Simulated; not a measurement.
# Co3B2Ce, PBE: a self-consistent calculation at fixed positions

Program: an electronic-structure code (development build), plane waves with its own PAW datasets. The cell is strained, with displaced atoms. It was generated, and needn't be a real material.

## Input

Lengths are in Å, energies in eV and positions fractional. Keys for the starting density, mixing and convergence are left out.

```yaml
crystal:
  lattice:
    - [5.04717446, -0.04677304, 0.01354897]
    - [-2.56409383, 4.37375537, -0.00590948]
    - [0.00813313, 0.00059957, 3.00909943]
  atoms:
    - { symbol: Co, position: [0.49902952, 0.98861821, 0.52968655], spin: 3.0 }
    - { symbol: Co, position: [0.49574997, 0.49101567, 0.47885567], spin: 3.0 }
    - { symbol: Co, position: [0.00400747, 0.50269501, 0.48998553], spin: 3.0 }
    - { symbol: B, position: [0.34209519, 0.660527, 0.02632338], spin: 0.0 }
    - { symbol: B, position: [0.67638058, 0.3355315, 0.97651914], spin: 0.0 }
    - { symbol: Ce, position: [0.01236473, 0.01815401, 0.96781107], spin: 1.0 }
kpoints:
  mp_grid: { grid: [4, 4, 6], shift: [0.0, 0.5, 0.0] }
magnetization:
  spin_polarized: true
scf:
  occupations: { method: fermi_dirac }
hamiltonian:
  pseudopotentials: { kind: paw }
  xc: pbe
basis:
  ecutwfc: 420
```

## Result

- Free energy: -22268.6619 eV per cell, -3711.4437 eV per atom (its zero depends on the PAW datasets)
- Energy extrapolated to zero smearing: -22268.6026 eV per cell
- Valence electrons: 69
- k-points at the start of the run: 48
- Spin: collinear, with every site's spin moment under 0.01 μB

Electrons near each atom are the smooth valence density's integral over a sphere (radii in Å: Co 1.39, B 1.15, Ce 1.40). The spheres may overlap, only waves up to 11 Å⁻¹ are summed, and the values aren't ionic charges.

| Atom | Electrons |
|---|---|
| Co 1 | 17.39 |
| Co 2 | 17.44 |
| Co 3 | 17.44 |
| B 4 | 3.09 |
| B 5 | 3.01 |
| Ce 6 | 9.56 |

Long-wave Fourier components of the smooth valence density, as its integral over the cell times exp(-iG·r), in electrons:

| h k l | d, Å | Re | Im |
|---|---|---|---|
| 1 -1 0 | 4.401 | -9.16 | 1.07 |
| 0 1 0 | 4.350 | -9.42 | -0.41 |
| 1 0 0 | 4.330 | -9.29 | -1.31 |
| 0 0 1 | 3.009 | -30.3 | 0.78 |
| 1 -2 0 | 2.535 | -6.23 | 2.97 |
| 2 -1 0 | 2.523 | -6.39 | -0.67 |
| 1 1 0 | 2.494 | -6.46 | -0.15 |
| 1 -1 1 | 2.489 | 13.3 | -2.61 |
| 1 -1 -1 | 2.479 | 13.1 | 1.98 |
| 1 0 1 | 2.477 | 12.7 | -0.20 |
| 0 1 1 | 2.475 | 13.4 | 4.25 |
| 0 1 -1 | 2.474 | 13.2 | -5.65 |
| 1 0 -1 | 2.466 | 13.2 | 1.16 |
| 2 -2 0 | 2.200 | 32.2 | -1.87 |

This state isn't known to be the ground state. An open f shell has many self-consistent states, and a run often ends in a higher one.
